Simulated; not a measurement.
# CsGe, PBE: a self-consistent calculation at fixed positions

Program: an electronic-structure code (development build), plane waves with its own PAW datasets. The cell is a crystal's, with a point defect. It was generated, and needn't be a real material.

## Input

Lengths are in Å, energies in eV and positions fractional. Keys for the starting density, mixing and convergence are left out.

```yaml
crystal:
  lattice:
    - [0.042145, 3.680404, 3.61037]
    - [3.612055, 0.110037, 3.542478]
    - [3.655068, 3.655525, 0.067024]
  atoms:
    - { symbol: Cs, position: [0.739673, 0.728646, 0.784452] }
    - { symbol: Ge, position: [0.973242, 0.002086, 0.014059] }
kpoints:
  mp_grid: { grid: [4, 5, 5], shift: [0.0, 0.0, 0.0] }
magnetization:
  spin_polarized: false
scf:
  occupations: { method: fermi_dirac }
  lower_state_search: "off"
hamiltonian:
  pseudopotentials: { kind: paw }
  xc: pbe
basis:
  ecutwfc: 420
```

## Result

- Free energy: -9963.0615 eV per cell, -4981.5307 eV per atom (its zero depends on the PAW datasets)
- Energy extrapolated to zero smearing: -9962.9883 eV per cell
- Valence electrons: 23
- k-points at the start of the run: 51
- Spin: not polarised

Electrons near each atom are the smooth valence density's integral over a sphere (radii in Å: Cs 1.40, Ge 1.40). The spheres may overlap, only waves up to 11 Å⁻¹ are summed, and the values aren't ionic charges.

| Atom | Electrons |
|---|---|
| Cs 1 | 6.75 |
| Ge 2 | 12.61 |

Long-wave Fourier components of the smooth valence density, as its integral over the cell times exp(-iG·r), in electrons:

| h k l | d, Å | Re | Im |
|---|---|---|---|
| 1 1 1 | 4.228 | 11.3 | -4.15 |
| 1 0 0 | 4.164 | 10.8 | 6.72 |
| 0 0 1 | 4.123 | 12.2 | 3.68 |
| 0 1 0 | 4.059 | 10.6 | 4.47 |
| 0 1 1 | 3.612 | 6.46 | -0.75 |
| 1 0 1 | 3.610 | 6.50 | 1.48 |
| 1 1 0 | 3.541 | 6.45 | 0.82 |
| 1 1 2 | 2.584 | 10.7 | -0.68 |
| 2 1 1 | 2.577 | 10.5 | 2.12 |
| 1 0 -1 | 2.530 | 10.2 | 2.72 |
| 1 2 1 | 2.527 | 10.6 | 0.69 |
| 1 -1 0 | 2.524 | 10.4 | 1.42 |
| 0 1 -1 | 2.482 | 10.2 | 1.28 |
| 2 1 2 | 2.211 | 7.95 | 2.25 |

This state isn't known to be the ground state.
